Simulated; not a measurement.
# EuF2, PBE: a self-consistent calculation at fixed positions

Program: an electronic-structure code (development build), plane waves with its own PAW datasets. The cell is a known structure type with other elements put in, then strained and with its atoms displaced. It was generated, and needn't be a real material.

## Input

Lengths are in Å, energies in eV and positions fractional. Keys for the starting density, mixing and convergence are left out.

```yaml
crystal:
  lattice:
    - [0.000897, 3.056779, 3.056674]
    - [3.057094, 0.001244, 3.056326]
    - [3.058252, 3.057589, 8.6e-05]
  atoms:
    - { symbol: Eu, position: [0.978748, 0.012742, 0.002106] }
    - { symbol: F, position: [0.253554, 0.232561, 0.263809] }
    - { symbol: F, position: [0.727204, 0.745647, 0.740674] }
kpoints:
  mp_grid: { grid: [5, 5, 5], shift: [0.0, 0.0, 0.0] }
magnetization:
  spin_polarized: false
scf:
  occupations: { method: fermi_dirac }
  lower_state_search: "off"
hamiltonian:
  pseudopotentials: { kind: paw }
  xc: pbe
basis:
  ecutwfc: 420
```

## Result

- Free energy: -10381.6088 eV per cell, -3460.5363 eV per atom (its zero depends on the PAW datasets)
- Energy extrapolated to zero smearing: -10381.1760 eV per cell
- Valence electrons: 31
- k-points at the start of the run: 63
- Spin: not polarised

Electrons near each atom are the smooth valence density's integral over a sphere (radii in Å: Eu 1.40, F 0.96). The spheres may overlap, only waves up to 11 Å⁻¹ are summed, and the values aren't ionic charges.

| Atom | Electrons |
|---|---|
| Eu 1 | 14.68 |
| F 2 | 6.68 |
| F 3 | 6.68 |

Long-wave Fourier components of the smooth valence density, as its integral over the cell times exp(-iG·r), in electrons:

| h k l | d, Å | Re | Im |
|---|---|---|---|
| 1 1 1 | 3.530 | 12.4 | 0.60 |
| 0 0 1 | 3.530 | 10.2 | -0.13 |
| 1 0 0 | 3.529 | 9.97 | 1.41 |
| 0 1 0 | 3.529 | 11.5 | -0.85 |
| 0 1 1 | 3.057 | -1.28 | -1.53 |
| 1 0 1 | 3.057 | -1.18 | 0.68 |
| 1 1 0 | 3.057 | -1.17 | -0.91 |
| 1 1 2 | 2.162 | 15.3 | 1.04 |
| 1 0 -1 | 2.162 | 15.4 | 1.64 |
| 2 1 1 | 2.161 | 15.1 | 2.66 |
| 1 2 1 | 2.161 | 15.3 | 1.30 |
| 0 1 -1 | 2.161 | 15.4 | 0.26 |
| 1 -1 0 | 2.161 | 15.2 | 1.37 |
| 0 1 2 | 1.844 | 5.98 | -0.52 |

This state isn't known to be the ground state.
